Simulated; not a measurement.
# Na4Ag2As2, PBEsol: a self-consistent calculation at fixed positions

Program: an electronic-structure code (development build), plane waves with its own PAW datasets. The cell is strained, with displaced atoms. It was generated, and needn't be a real material. It carries a charge of +1 e.

## Input

Lengths are in Å, energies in eV and positions fractional. Keys for the starting density, mixing and convergence are left out.

```yaml
crystal:
  lattice:
    - [4.308237, 3.601236, -0.049214]
    - [4.250742, -3.532571, 0.066119]
    - [-0.010751, 0.087597, -5.427213]
  atoms:
    - { symbol: Na, position: [0.677623, 0.97589, 0.737339], spin: 0.125 }
    - { symbol: Na, position: [0.328325, 0.038377, 0.219366], spin: 0.125 }
    - { symbol: Na, position: [0.960069, 0.681342, 0.288044], spin: 0.125 }
    - { symbol: Na, position: [0.050949, 0.32431, 0.784789], spin: 0.125 }
    - { symbol: Ag, position: [0.499512, 0.505684, 0.004681], spin: 0.125 }
    - { symbol: Ag, position: [0.496191, 0.501203, 0.492954], spin: 0.125 }
    - { symbol: As, position: [0.212813, 0.777434, 0.739739], spin: 0.125 }
    - { symbol: As, position: [0.78623, 0.222535, 0.257249], spin: 0.125 }
kpoints:
  mp_grid: { grid: [3, 4, 4], shift: [0.5, 0.0, 0.0] }
magnetization:
  spin_polarized: true
scf:
  occupations: { method: fermi_dirac, width: 0.0776 }
hamiltonian:
  pseudopotentials: { kind: paw }
  xc: pbesol
basis:
  ecutwfc: 420
total_charge: 1.0
```

## Result

- Free energy: -30583.9919 eV per cell, -3822.9990 eV per atom (its zero depends on the PAW datasets)
- Energy extrapolated to zero smearing: -30583.9463 eV per cell
- Valence electrons: 103
- k-points at the start of the run: 26
- Spin: collinear, with every site's spin moment under 0.01 μB

Electrons near each atom are the smooth valence density's integral over a sphere (radii in Å: Na 1.40, Ag 1.40, As 1.40). The spheres may overlap, only waves up to 11 Å⁻¹ are summed, and the values aren't ionic charges.

| Atom | Electrons |
|---|---|
| Na 1 | 8.27 |
| Na 2 | 8.28 |
| Na 3 | 8.29 |
| Na 4 | 8.30 |
| Ag 5 | 18.18 |
| Ag 6 | 18.29 |
| As 7 | 14.12 |
| As 8 | 14.12 |

Long-wave Fourier components of the smooth valence density, as the integral over the cell of the density times exp(-iG·r), in electrons:

| h k l | d, Å | Re | Im |
|---|---|---|---|
| 1 0 0 | 5.522 | -19.2 | -0.83 |
| 0 1 0 | 5.435 | -19.9 | 0.15 |
| 0 0 1 | 5.425 | -0.70 | -1.08 |
| 1 1 0 | 4.279 | 35.6 | 0.95 |
| 1 0 1 | 3.914 | 13.0 | -0.92 |
| 0 1 -1 | 3.893 | 13.5 | -4.28 |
| 1 0 -1 | 3.828 | -14.6 | -3.37 |
| 0 1 1 | 3.788 | -12.2 | -2.12 |
| 1 -1 0 | 3.565 | 1.28 | 0.87 |
| 1 1 -1 | 3.367 | 0.22 | -3.53 |
| 1 1 1 | 3.353 | -3.74 | -5.41 |
| 1 -1 1 | 3.025 | -16.6 | 0.37 |
| 1 -1 -1 | 2.936 | 18.3 | 2.43 |
| 2 0 0 | 2.761 | 9.96 | 0.07 |

This state isn't known to be the ground state.
